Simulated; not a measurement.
# Tb2Ag4, PBE: a self-consistent calculation at fixed positions

Program: an electronic-structure code (development build), plane waves with its own PAW datasets. The cell is a known structure type with other elements put in, at an estimated volume. It was generated, and needn't be a real material.

## Input

Lengths are in Å, energies in eV and positions fractional. Keys for the starting density, mixing and convergence are left out.

```yaml
crystal:
  lattice:
    - [3.33323998, 0.0, 0.0]
    - [-3.33324099, 5.77335026, 0.0]
    - [0.0, 0.0, 6.37759938]
  atoms:
    - { symbol: Tb, position: [0.0, 0.0, 0.0], spin: 6.0 }
    - { symbol: Tb, position: [0.0, 0.5, 0.0], spin: -6.0 }
    - { symbol: Ag, position: [0.6667, 0.16665, 0.306] }
    - { symbol: Ag, position: [0.6667, 0.66665, 0.306] }
    - { symbol: Ag, position: [0.3333, 0.33335, 0.694] }
    - { symbol: Ag, position: [0.3333, 0.83335, 0.694] }
kpoints:
  mp_grid: { grid: [6, 3, 3], shift: [0.0, 0.0, 0.0] }
magnetization:
  spin_polarized: true
scf:
  occupations: { method: tetrahedron }
hamiltonian:
  pseudopotentials: { kind: paw }
  xc: pbe
basis:
  ecutwfc: 420
```

## Result

- Free energy: -50247.3166 eV per cell, -8374.5528 eV per atom (its zero depends on the PAW datasets)
- Valence electrons: 114
- k-points at the start of the run: 28
- Spin: collinear
- Total spin moment of the cell: about 0.0 μB

Electrons near each atom are the smooth valence density's integral over a sphere (radii in Å: Tb 1.40, Ag 1.40). The spheres may overlap, only waves up to 11 Å⁻¹ are summed, and the values aren't ionic charges. The spin moments are the program's own, from other spheres that don't overlap.

| Atom | Electrons | Spin moment, μB |
|---|---|---|
| Tb 1 | 17.12 | 5.86 |
| Tb 2 | 17.12 | -5.86 |
| Ag 3 | 18.15 | 0.00 |
| Ag 4 | 18.15 | 0.00 |
| Ag 5 | 18.15 | 0.00 |
| Ag 6 | 18.15 | 0.00 |

Long-wave Fourier components of the smooth valence density, as its integral over the cell times exp(-iG·r), in electrons:

| h k l | d, Å | Re | Im |
|---|---|---|---|
| 0 0 1 | 6.378 | 9.56 | 0.00 |
| 0 0 2 | 3.189 | -16.2 | 0.00 |
| 0 2 0 | 2.887 | -2.11 | 0.00 |
| 1 -2 0 | 2.887 | -2.12 | 0.00 |
| 1 0 0 | 2.887 | -2.10 | 0.00 |
| 0 2 1 | 2.630 | -8.53 | 0.00 |
| 0 2 -1 | 2.630 | 65.2 | 0.00 |
| 1 -2 1 | 2.630 | -8.49 | 0.00 |
| 1 -2 -1 | 2.630 | 65.2 | 0.00 |
| 1 0 1 | 2.630 | 65.2 | 0.00 |
| 1 0 -1 | 2.630 | -8.51 | 0.00 |
| 0 2 2 | 2.140 | 50.8 | 0.00 |
| 0 2 -2 | 2.140 | 10.5 | 0.00 |
| 1 -2 2 | 2.140 | 50.8 | 0.00 |

This state isn't known to be the ground state. An open f shell has many self-consistent states, and a run often ends in a higher one.
